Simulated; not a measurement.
# Ca2Mo2O8, r2SCAN: a self-consistent calculation at fixed positions

Program: an electronic-structure code (development build), plane waves with its own PAW datasets. The cell matches entry 8100225 of the Crystallography Open Database, at 1.000 times its volume per atom.

## Input

Lengths are in Å, energies in eV and positions fractional. Keys for the starting density, mixing and convergence are left out.

```yaml
crystal:
  lattice:
    - [-2.55976, 5.38415, 2.55384]
    - [2.47444, -5.38415, 2.55384]
    - [2.55976, 5.38415, -2.55384]
  atoms:
    - { symbol: Ca, position: [0.6117, 0.25, 0.8617] }
    - { symbol: Ca, position: [0.3883, 0.75, 0.1383] }
    - { symbol: Mo, position: [0.1216, 0.25, 0.3716] }
    - { symbol: Mo, position: [0.8784, 0.75, 0.6284] }
    - { symbol: O, position: [0.1755, 0.118, 0.8695] }
    - { symbol: O, position: [0.7515, 0.382, 0.5575] }
    - { symbol: O, position: [0.8245, 0.882, 0.1305] }
    - { symbol: O, position: [0.2485, 0.618, 0.4425] }
    - { symbol: O, position: [0.0418, 0.324, 0.7178] }
    - { symbol: O, position: [0.3938, 0.176, 0.2178] }
    - { symbol: O, position: [0.9582, 0.676, 0.2822] }
    - { symbol: O, position: [0.6062, 0.824, 0.7822] }
kpoints:
  mp_grid: { grid: [4, 5, 4], shift: [0.5, 0.0, 0.0] }
magnetization:
  spin_polarized: false
scf:
  occupations: { method: fermi_dirac }
  lower_state_search: "off"
hamiltonian:
  pseudopotentials: { kind: paw }
  xc: r2scan
basis:
  ecutwfc: 500
```

## Result

- Free energy: -18135.3887 eV per cell, -1511.2824 eV per atom (its zero depends on the PAW datasets)
- Energy extrapolated to zero smearing: -18135.3887 eV per cell
- Valence electrons: 96
- k-points at the start of the run: 40
- Spin: not polarised

Electrons near each atom are the smooth valence density's integral over a sphere (radii in Å: Ca 1.40, Mo 1.40, O 0.95). The spheres may overlap, only waves up to 11 Å⁻¹ are summed, and the values aren't ionic charges.

| Atom | Electrons |
|---|---|
| Ca 1 | 8.62 |
| Ca 2 | 8.62 |
| Mo 3 | 15.08 |
| Mo 4 | 15.08 |
| O 5 | 6.05 |
| O 6 | 6.05 |
| O 7 | 6.05 |
| O 8 | 6.05 |
| O 9 | 5.74 |
| O 10 | 5.74 |
| O 11 | 5.74 |
| O 12 | 5.74 |

Long-wave Fourier components of the smooth valence density, as the integral over the cell of the density times exp(-iG·r), in electrons:

| h k l | d, Å | Re | Im |
|---|---|---|---|
| 1 -1 1 | 5.384 | 2.71 | 0.00 |
| 1 0 0 | 4.615 | 10.4 | 0.00 |
| 0 1 -1 | 4.615 | 10.4 | 0.00 |
| 0 0 1 | 4.560 | -7.25 | 0.00 |
| 1 -1 0 | 4.560 | 7.25 | 0.00 |
| 0 1 -2 | 3.002 | -27.2 | 0.00 |
| 2 -1 0 | 3.002 | 27.2 | 0.00 |
| 1 0 1 | 2.967 | -26.8 | 0.00 |
| 1 -2 1 | 2.967 | 26.8 | 0.00 |
| 2 -1 1 | 2.937 | -5.37 | 0.00 |
| 1 -2 2 | 2.937 | -5.37 | 0.00 |
| 1 -1 2 | 2.922 | -7.74 | 0.00 |
| 2 -2 1 | 2.922 | 7.74 | 0.00 |
| 2 -2 2 | 2.692 | -1.35 | 0.00 |

This state isn't known to be the ground state.
